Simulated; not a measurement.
# AgGa3, PBE: a self-consistent calculation at fixed positions

Program: an electronic-structure code (development build), plane waves with its own PAW datasets. The cell is a known structure type with other elements put in, then strained and with its atoms displaced. It was generated, and needn't be a real material.

## Input

Lengths are in Å, energies in eV and positions fractional. Keys for the starting density, mixing and convergence are left out.

```yaml
crystal:
  lattice:
    - [3.721529, 2.16431, 1.24483]
    - [-3.721994, 1.945707, 1.556411]
    - [-0.189547, -4.156493, 1.466634]
  atoms:
    - { symbol: Ag, position: [0.928575, 0.994413, 0.006462] }
    - { symbol: Ga, position: [0.573636, 0.101307, 0.629215] }
    - { symbol: Ga, position: [0.499452, 0.470859, 0.971998] }
    - { symbol: Ga, position: [0.979075, 0.47803, 0.477387] }
kpoints:
  mp_grid: { grid: [5, 5, 5], shift: [0.0, 0.5, 0.0] }
magnetization:
  spin_polarized: false
scf:
  occupations: { method: fermi_dirac, width: 0.0142 }
  lower_state_search: "off"
hamiltonian:
  pseudopotentials: { kind: paw }
  xc: pbe
basis:
  ecutwfc: 420
```

## Result

- Free energy: -18936.1772 eV per cell, -4734.0443 eV per atom (its zero depends on the PAW datasets)
- Energy extrapolated to zero smearing: -18936.1767 eV per cell
- Valence electrons: 58
- k-points at the start of the run: 63
- Spin: not polarised

Electrons near each atom are the smooth valence density's integral over a sphere (radii in Å: Ag 1.40, Ga 1.40). The spheres may overlap, only waves up to 11 Å⁻¹ are summed, and the values aren't ionic charges.

| Atom | Electrons |
|---|---|
| Ag 1 | 18.56 |
| Ga 2 | 12.76 |
| Ga 3 | 12.54 |
| Ga 4 | 12.31 |

Long-wave Fourier components of the smooth valence density, as its integral over the cell times exp(-iG·r), in electrons:

| h k l | d, Å | Re | Im |
|---|---|---|---|
| 1 -1 0 | 3.706 | 3.05 | 2.30 |
| 1 0 -1 | 3.704 | 2.13 | 12.0 |
| 0 1 0 | 3.617 | 2.50 | -8.64 |
| 0 0 1 | 3.538 | 7.13 | 6.95 |
| 0 1 -1 | 3.525 | 4.22 | -0.79 |
| 1 0 0 | 3.436 | 3.58 | 11.6 |
| 1 -1 -1 | 2.704 | 31.5 | 7.98 |
| 1 1 -1 | 2.486 | 33.1 | 4.19 |
| 1 -1 1 | 2.436 | 32.0 | 0.17 |
| 2 -1 -1 | 2.178 | -0.18 | 6.12 |
| 1 -2 0 | 2.163 | 3.93 | -0.32 |
| 1 0 -2 | 2.128 | 5.30 | -0.67 |
| 0 1 1 | 2.076 | 8.10 | 6.51 |
| 1 -2 1 | 2.068 | 1.25 | 4.31 |

This state isn't known to be the ground state.
